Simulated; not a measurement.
# Rh3BCl, PBEsol with spin-orbit coupling: a self-consistent calculation at fixed positions

Program: an electronic-structure code (development build), plane waves with its own PAW datasets. The cell is a crystal's, with a point defect. It was generated, and needn't be a real material.

## Input

Lengths are in Å, energies in eV and positions fractional. Keys for the starting density, mixing and convergence are left out.

```yaml
crystal:
  lattice:
    - [4.275751, 0.002293, -0.000459]
    - [0.002293, 4.271652, 0.000758]
    - [-0.000459, 0.000758, 4.274509]
  atoms:
    - { symbol: Rh, position: [0.961032, 0.497811, 0.510718] }
    - { symbol: Rh, position: [0.50778, 0.006652, 0.509814] }
    - { symbol: Rh, position: [0.487598, 0.522718, 0.030892] }
    - { symbol: B, position: [0.468258, 0.511024, 0.508773] }
    - { symbol: Cl, position: [0.99969, 0.984559, 0.999821] }
kpoints:
  mp_grid: { grid: [4, 4, 4], shift: [0.5, 0.5, 0.5] }
magnetization:
  noncollinear: true
  spin_orbit: true
scf:
  occupations: { method: fermi_dirac }
hamiltonian:
  pseudopotentials: { kind: paw_fr }
  xc: pbesol
basis:
  ecutwfc: 420
```

## Result

- Free energy: -20232.2580 eV per cell, -4046.4516 eV per atom (its zero depends on the PAW datasets)
- Energy extrapolated to zero smearing: -20232.1110 eV per cell
- Valence electrons: 61
- k-points at the start of the run: 32
- Spin: spinor wavefunctions, with every site's spin moment under 0.01 μB

Electrons near each atom are the smooth valence density's integral over a sphere (radii in Å: Rh 1.40, B 1.15, Cl 1.28). The spheres may overlap, only waves up to 11 Å⁻¹ are summed, and the values aren't ionic charges.

| Atom | Electrons |
|---|---|
| Rh 1 | 16.12 |
| Rh 2 | 16.11 |
| Rh 3 | 16.12 |
| B 4 | 3.24 |
| Cl 5 | 6.01 |

Long-wave Fourier components of the smooth valence density, as its integral over the cell times exp(-iG·r), in electrons:

| h k l | d, Å | Re | Im |
|---|---|---|---|
| 1 0 0 | 4.276 | -10.7 | 2.47 |
| 0 0 1 | 4.274 | -10.6 | -0.77 |
| 0 1 0 | 4.272 | -10.3 | 1.76 |
| 1 1 0 | 3.024 | -5.55 | -1.98 |
| 1 0 -1 | 3.023 | -5.02 | -5.74 |
| 1 0 1 | 3.023 | -5.74 | -1.62 |
| 0 1 1 | 3.022 | -5.28 | 4.26 |
| 0 1 -1 | 3.021 | -5.93 | 0.37 |
| 1 -1 0 | 3.020 | -5.93 | -0.01 |
| 1 1 1 | 2.469 | 27.4 | -1.76 |
| 1 1 -1 | 2.468 | 27.4 | 3.81 |
| 1 -1 -1 | 2.467 | 26.8 | 6.13 |
| 1 -1 1 | 2.466 | 27.8 | 0.63 |
| 2 0 0 | 2.138 | 23.3 | 4.15 |

This state isn't known to be the ground state.
